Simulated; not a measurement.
# Dy4InGe4Ni2, a composed functional: a self-consistent calculation at fixed positions

Program: an electronic-structure code (development build), plane waves with its own PAW datasets. The cell is strained, with displaced atoms. It was generated, and needn't be a real material.

## Input

Lengths are in Å, energies in eV and positions fractional. Keys for the starting density, mixing and convergence are left out.

```yaml
crystal:
  lattice:
    - [0.029468, 4.260457, -0.038199]
    - [7.725325, -2.076421, -0.051327]
    - [2.307024, 0.075803, -6.570921]
  atoms:
    - { symbol: Dy, position: [0.404849, 0.81675, 0.387608] }
    - { symbol: Dy, position: [0.595258, 0.183317, 0.616457] }
    - { symbol: Dy, position: [0.338567, 0.688279, 0.943131] }
    - { symbol: Dy, position: [0.673795, 0.315933, 0.056264] }
    - { symbol: In, position: [0.008333, 0.000346, 0.001991] }
    - { symbol: Ge, position: [0.196807, 0.402511, 0.730082] }
    - { symbol: Ge, position: [0.79242, 0.593343, 0.266099] }
    - { symbol: Ge, position: [0.061923, 0.1216, 0.337786] }
    - { symbol: Ge, position: [0.925288, 0.869172, 0.661732] }
    - { symbol: Ni, position: [0.202131, 0.436208, 0.356291] }
    - { symbol: Ni, position: [0.785202, 0.561862, 0.644852] }
kpoints:
  mp_grid: { grid: [5, 3, 3], shift: [0.5, 0.5, 0.0] }
magnetization:
  spin_polarized: false
scf:
  occupations: { method: fermi_dirac }
  lower_state_search: "off"
hamiltonian:
  pseudopotentials: { kind: paw }
  xc:
    exchange: { pbe: { weight: 1.0, kappa: 0.514, mu: 0.1505 } }
    correlation: pbe
basis:
  ecutwfc: 420
```

## Result

- Free energy: -76231.9626 eV per cell, -6930.1784 eV per atom (its zero depends on the PAW datasets)
- Energy extrapolated to zero smearing: -76230.4316 eV per cell
- Valence electrons: 185
- k-points at the start of the run: 23
- Spin: not polarised

Electrons near each atom are the smooth valence density's integral over a sphere (radii in Å: Dy 1.40, In 1.40, Ge 1.40, Ni 1.38). The spheres may overlap, only waves up to 11 Å⁻¹ are summed, and the values aren't ionic charges.

| Atom | Electrons |
|---|---|
| Dy 1 | 17.95 |
| Dy 2 | 17.94 |
| Dy 3 | 17.95 |
| Dy 4 | 17.95 |
| In 5 | 11.51 |
| Ge 6 | 13.14 |
| Ge 7 | 13.13 |
| Ge 8 | 13.18 |
| Ge 9 | 13.19 |
| Ni 10 | 17.75 |
| Ni 11 | 17.76 |

Long-wave Fourier components of the smooth valence density, as its integral over the cell times exp(-iG·r), in electrons:

| h k l | d, Å | Re | Im |
|---|---|---|---|
| 0 1 0 | 7.280 | -22.5 | 0.22 |
| 0 0 1 | 6.549 | -19.2 | 0.28 |
| 0 1 1 | 5.983 | -1.73 | -0.34 |
| 0 1 -1 | 4.209 | 2.05 | 0.17 |
| 1 0 0 | 4.096 | 4.31 | 1.47 |
| 1 -1 0 | 4.080 | -3.14 | 0.52 |
| 0 2 1 | 3.772 | -9.40 | -2.12 |
| 1 0 1 | 3.663 | -14.1 | -1.33 |
| 0 2 0 | 3.640 | -1.97 | 0.94 |
| 1 -1 -1 | 3.591 | -14.0 | -0.94 |
| 0 1 2 | 3.458 | -1.81 | 1.35 |
| 1 -1 1 | 3.348 | 8.01 | -0.43 |
| 1 0 -1 | 3.309 | 8.87 | 1.06 |
| 0 0 2 | 3.274 | -3.81 | -0.67 |

This state isn't known to be the ground state.
